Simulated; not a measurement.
# Si4Ce2Ni2, r2SCAN +U: a self-consistent calculation at fixed positions

Program: an electronic-structure code (development build), plane waves with its own PAW datasets. The cell is a known structure type with other elements put in, at an estimated volume. It was generated, and needn't be a real material.

## Input

Lengths are in Å, energies in eV and positions fractional. Keys for the starting density, mixing and convergence are left out.

```yaml
crystal:
  lattice:
    - [4.06766472, 0.0, 0.0]
    - [2.03383286, -8.66834728, 0.0]
    - [0.0, 0.0, -3.99163307]
  atoms:
    - { symbol: Si, position: [0.465, 0.07, 0.75] }
    - { symbol: Si, position: [0.535, 0.93, 0.25] }
    - { symbol: Ce, position: [0.1013, 0.7974, 0.75], spin: 1.0 }
    - { symbol: Ce, position: [0.8987, 0.2026, 0.25], spin: 1.0 }
    - { symbol: Si, position: [0.3246, 0.3508, 0.75] }
    - { symbol: Si, position: [0.6754, 0.6492, 0.25] }
    - { symbol: Ni, position: [0.751, 0.498, 0.75], spin: 2.0 }
    - { symbol: Ni, position: [0.249, 0.502, 0.25], spin: 2.0 }
kpoints:
  mp_grid: { grid: [5, 2, 5], shift: [0.0, 0.5, 0.5] }
magnetization:
  spin_polarized: true
scf:
  occupations: { method: fermi_dirac }
hamiltonian:
  pseudopotentials: { kind: paw }
  xc: r2scan
  hubbard:
    projectors: all-electron-ortho-atomic
    sites: [{ species: Ce, l: f, u_eff: 6.41 }]
basis:
  ecutwfc: 500
```

## Result

- Free energy: -27431.0801 eV per cell, -3428.8850 eV per atom (its zero depends on the PAW datasets)
- Energy extrapolated to zero smearing: -27431.0150 eV per cell
- Valence electrons: 76
- k-points at the start of the run: 15
- Spin: collinear
- Total spin moment of the cell: about 3.0 μB

Electrons near each atom are the smooth valence density's integral over a sphere (radii in Å: Si 1.40, Ce 1.40, Ni 1.38). The spheres may overlap, only waves up to 11 Å⁻¹ are summed, and the values aren't ionic charges. The spin moments are the program's own, from other spheres that don't overlap.

| Atom | Electrons | Spin moment, μB |
|---|---|---|
| Si 1 | 3.67 | 0.00 |
| Si 2 | 3.67 | 0.00 |
| Ce 3 | 9.39 | 1.00 |
| Ce 4 | 9.39 | 1.00 |
| Si 5 | 3.56 | 0.01 |
| Si 6 | 3.56 | 0.01 |
| Ni 7 | 17.76 | 0.40 |
| Ni 8 | 17.76 | 0.40 |

Long-wave Fourier components of the smooth valence density, as its integral over the cell times exp(-iG·r), in electrons:

| h k l | d, Å | Re | Im |
|---|---|---|---|
| 0 1 0 | 8.668 | -26.4 | 0.00 |
| 0 2 0 | 4.334 | 20.6 | 0.00 |
| 1 0 0 | 3.960 | 5.43 | 0.00 |
| 1 1 0 | 3.960 | 5.43 | 0.00 |
| 0 1 1 | 3.626 | -6.99 | 0.00 |
| 0 1 -1 | 3.626 | 6.99 | 0.00 |
| 1 -1 0 | 3.326 | -3.52 | 0.00 |
| 1 2 0 | 3.326 | -3.52 | 0.00 |
| 0 2 1 | 2.936 | -5.92 | 0.00 |
| 0 2 -1 | 2.936 | 5.92 | 0.00 |
| 0 3 0 | 2.889 | -31.0 | 0.00 |
| 1 0 1 | 2.811 | -19.7 | 0.00 |
| 1 0 -1 | 2.811 | 19.7 | 0.00 |
| 1 1 1 | 2.811 | 19.7 | 0.00 |

This state isn't known to be the ground state. An open f shell has many self-consistent states, and a run often ends in a higher one.
